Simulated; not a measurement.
# O4Ga2Au, PBE: a self-consistent calculation at fixed positions

Program: an electronic-structure code (development build), plane waves with its own PAW datasets. The cell is a crystal's, with a point defect. It was generated, and needn't be a real material.

## Input

Lengths are in Å, energies in eV and positions fractional. Keys for the starting density, mixing and convergence are left out.

```yaml
crystal:
  lattice:
    - [3.05645, -0.006072, -0.001054]
    - [-1.533483, 2.662969, 0.002812]
    - [-0.004324, 0.010823, 12.632805]
  atoms:
    - { symbol: O, position: [0.325338, 0.634754, 0.089484] }
    - { symbol: O, position: [0.660233, 0.326087, 0.5826] }
    - { symbol: O, position: [0.334972, 0.621596, 0.418944] }
    - { symbol: O, position: [0.652872, 0.364742, 0.921709] }
    - { symbol: Ga, position: [0.057164, 0.022798, 0.002316] }
    - { symbol: Ga, position: [0.025673, 0.017135, 0.508455] }
    - { symbol: Au, position: [0.624184, 0.25442, 0.735326] }
kpoints:
  mp_grid: { grid: [7, 7, 2], shift: [0.0, 0.0, 0.0] }
magnetization:
  spin_polarized: false
scf:
  occupations: { method: fermi_dirac }
  lower_state_search: "off"
hamiltonian:
  pseudopotentials: { kind: paw }
  xc: pbe
basis:
  ecutwfc: 420
```

## Result

- Free energy: -22981.6307 eV per cell, -3283.0901 eV per atom (its zero depends on the PAW datasets)
- Energy extrapolated to zero smearing: -22981.5380 eV per cell
- Valence electrons: 69
- k-points at the start of the run: 50
- Spin: not polarised

Electrons near each atom are the smooth valence density's integral over a sphere (radii in Å: O 0.95, Ga 1.40, Au 1.40). The spheres may overlap, only waves up to 11 Å⁻¹ are summed, and the values aren't ionic charges.

| Atom | Electrons |
|---|---|
| O 1 | 5.51 |
| O 2 | 5.79 |
| O 3 | 5.52 |
| O 4 | 5.64 |
| Ga 5 | 12.60 |
| Ga 6 | 12.62 |
| Au 7 | 17.84 |

Long-wave Fourier components of the smooth valence density, as its integral over the cell times exp(-iG·r), in electrons:

| h k l | d, Å | Re | Im |
|---|---|---|---|
| 0 0 1 | 12.633 | -1.74 | 18.4 |
| 0 0 2 | 6.316 | 17.9 | -5.02 |
| 0 0 3 | 4.211 | 3.71 | -12.8 |
| 0 0 4 | 3.158 | 20.8 | 2.73 |
| 0 1 0 | 2.660 | 6.19 | -13.3 |
| 1 -1 0 | 2.655 | 4.14 | -9.48 |
| 1 0 0 | 2.646 | 0.41 | 2.58 |
| 0 1 1 | 2.604 | 15.7 | 1.87 |
| 0 1 -1 | 2.602 | -16.6 | 0.52 |
| 1 -1 -1 | 2.599 | -13.8 | 5.41 |
| 1 -1 1 | 2.597 | 15.6 | -8.08 |
| 1 0 1 | 2.590 | -13.4 | -9.25 |
| 1 0 -1 | 2.589 | 14.1 | 4.67 |
| 0 0 5 | 2.527 | -4.41 | 11.6 |

This state isn't known to be the ground state.
